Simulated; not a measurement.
# SbMn2Na3O6, PBE: a self-consistent calculation at fixed positions

Program: an electronic-structure code (development build), plane waves with its own PAW datasets. The cell is strained, with displaced atoms. It was generated, and needn't be a real material.

## Input

Lengths are in Å, energies in eV and positions fractional. Keys for the starting density, mixing and convergence are left out.

```yaml
crystal:
  lattice:
    - [2.789913, 4.643374, 0.004846]
    - [2.815044, -4.657921, 0.015981]
    - [1.876368, 0.001417, -5.478229]
  atoms:
    - { symbol: Sb, position: [0.972445, 0.950517, 0.988019] }
    - { symbol: Mn, position: [0.652212, 0.326943, 0.037575] }
    - { symbol: Mn, position: [0.379631, 0.631342, 0.977752] }
    - { symbol: Na, position: [0.483474, 0.468052, 0.498969] }
    - { symbol: Na, position: [0.790304, 0.142968, 0.524212] }
    - { symbol: Na, position: [0.167779, 0.872512, 0.467832] }
    - { symbol: O, position: [0.629192, 0.965444, 0.218814] }
    - { symbol: O, position: [0.034672, 0.371059, 0.791471] }
    - { symbol: O, position: [0.321574, 0.038839, 0.780163] }
    - { symbol: O, position: [0.933358, 0.59957, 0.210114] }
    - { symbol: O, position: [0.795965, 0.774597, 0.736581] }
    - { symbol: O, position: [0.198093, 0.200029, 0.198558] }
kpoints:
  mp_grid: { grid: [4, 4, 4], shift: [0.5, 0.0, 0.0] }
magnetization:
  spin_polarized: false
scf:
  occupations: { method: fermi_dirac }
  lower_state_search: "off"
hamiltonian:
  pseudopotentials: { kind: paw }
  xc: pbe
basis:
  ecutwfc: 420
```

## Result

- Free energy: -22143.2302 eV per cell, -1845.2692 eV per atom (its zero depends on the PAW datasets)
- Energy extrapolated to zero smearing: -22143.0526 eV per cell
- Valence electrons: 108
- k-points at the start of the run: 32
- Spin: not polarised

Electrons near each atom are the smooth valence density's integral over a sphere (radii in Å: Sb 1.40, Mn 1.40, Na 1.40, O 0.95). The spheres may overlap, only waves up to 11 Å⁻¹ are summed, and the values aren't ionic charges.

| Atom | Electrons |
|---|---|
| Sb 1 | 13.84 |
| Mn 2 | 14.43 |
| Mn 3 | 14.18 |
| Na 4 | 8.40 |
| Na 5 | 8.54 |
| Na 6 | 8.73 |
| O 7 | 5.61 |
| O 8 | 5.57 |
| O 9 | 5.74 |
| O 10 | 5.65 |
| O 11 | 5.68 |
| O 12 | 5.66 |

Long-wave Fourier components of the smooth valence density, as its integral over the cell times exp(-iG·r), in electrons:

| h k l | d, Å | Re | Im |
|---|---|---|---|
| 0 0 1 | 5.485 | 20.6 | -0.47 |
| 1 -1 0 | 4.651 | 7.72 | -3.55 |
| 0 1 0 | 4.622 | 4.00 | -1.12 |
| 1 0 0 | 4.599 | 0.34 | 3.68 |
| 0 1 1 | 4.148 | -8.27 | 1.96 |
| 1 0 1 | 4.138 | 1.57 | 3.66 |
| 1 -1 1 | 3.551 | -1.68 | 5.12 |
| 1 -1 -1 | 3.543 | 7.63 | -1.39 |
| 0 1 -1 | 3.132 | -2.75 | 0.74 |
| 1 0 -1 | 3.122 | -3.88 | -0.91 |
| 1 1 1 | 2.762 | 8.31 | -0.12 |
| 0 0 2 | 2.743 | 21.7 | -3.12 |
| 0 1 2 | 2.713 | -12.7 | 0.70 |
| 1 0 2 | 2.712 | 0.81 | 3.54 |

This state isn't known to be the ground state.
